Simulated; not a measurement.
# OH2, LDA: a self-consistent calculation at fixed positions

Program: an electronic-structure code (development build), plane waves with its own PAW datasets. The system is an isolated atom, molecule or cluster in a periodic box.

## Input

Lengths are in Å, energies in eV and positions fractional. Keys for the starting density, mixing and convergence are left out.

```yaml
crystal:
  lattice:
    - [10.752689, 0.0, 0.0]
    - [0.0, 10.752689, 0.0]
    - [0.0, 0.0, 10.752689]
  atoms:
    - { symbol: O, position: [0.5, 0.5, 0.5] }
    - { symbol: H, position: [0.5, 0.5, 0.589410197] }
    - { symbol: H, position: [0.5, 0.5, 0.410589803] }
kpoints:
  mp_grid: { grid: [1, 1, 1], shift: [0.0, 0.0, 0.0] }
magnetization:
  spin_polarized: false
scf:
  occupations: { method: fermi_dirac, width: 0.0306 }
  lower_state_search: "off"
hamiltonian:
  pseudopotentials: { kind: paw }
  xc: lda
basis:
  ecutwfc: 420
```

## Result

- Free energy: -584.9737 eV per cell, -194.9912 eV per atom (its zero depends on the PAW datasets)
- Energy extrapolated to zero smearing: -584.9737 eV per cell
- Valence electrons: 8
- k-points at the start of the run: 1
- Spin: not polarised

Electrons near each atom are the smooth valence density's integral over a sphere (radii in Å: O 0.95, H 0.66). The spheres may overlap, only waves up to 11 Å⁻¹ are summed, and the values aren't ionic charges.

| Atom | Electrons |
|---|---|
| O 1 | 5.98 |
| H 2 | 0.99 |
| H 3 | 0.99 |

Long-wave Fourier components of the smooth valence density, as its integral over the cell times exp(-iG·r), in electrons:

| h k l | d, Å | Re | Im |
|---|---|---|---|
| 0 0 1 | 10.753 | -7.61 | 0.00 |
| 0 1 0 | 10.753 | -7.72 | 0.00 |
| 1 0 0 | 10.753 | -7.72 | 0.00 |
| 0 1 1 | 7.603 | 7.35 | 0.00 |
| 0 1 -1 | 7.603 | 7.35 | 0.00 |
| 1 0 1 | 7.603 | 7.35 | 0.00 |
| 1 0 -1 | 7.603 | 7.35 | 0.00 |
| 1 1 0 | 7.603 | 7.46 | 0.00 |
| 1 -1 0 | 7.603 | 7.46 | 0.00 |
| 1 1 1 | 6.208 | -7.11 | 0.00 |
| 1 1 -1 | 6.208 | -7.11 | 0.00 |
| 1 -1 1 | 6.208 | -7.11 | 0.00 |
| 1 -1 -1 | 6.208 | -7.11 | 0.00 |
| 0 0 2 | 5.376 | 6.59 | 0.00 |

This state isn't known to be the ground state.
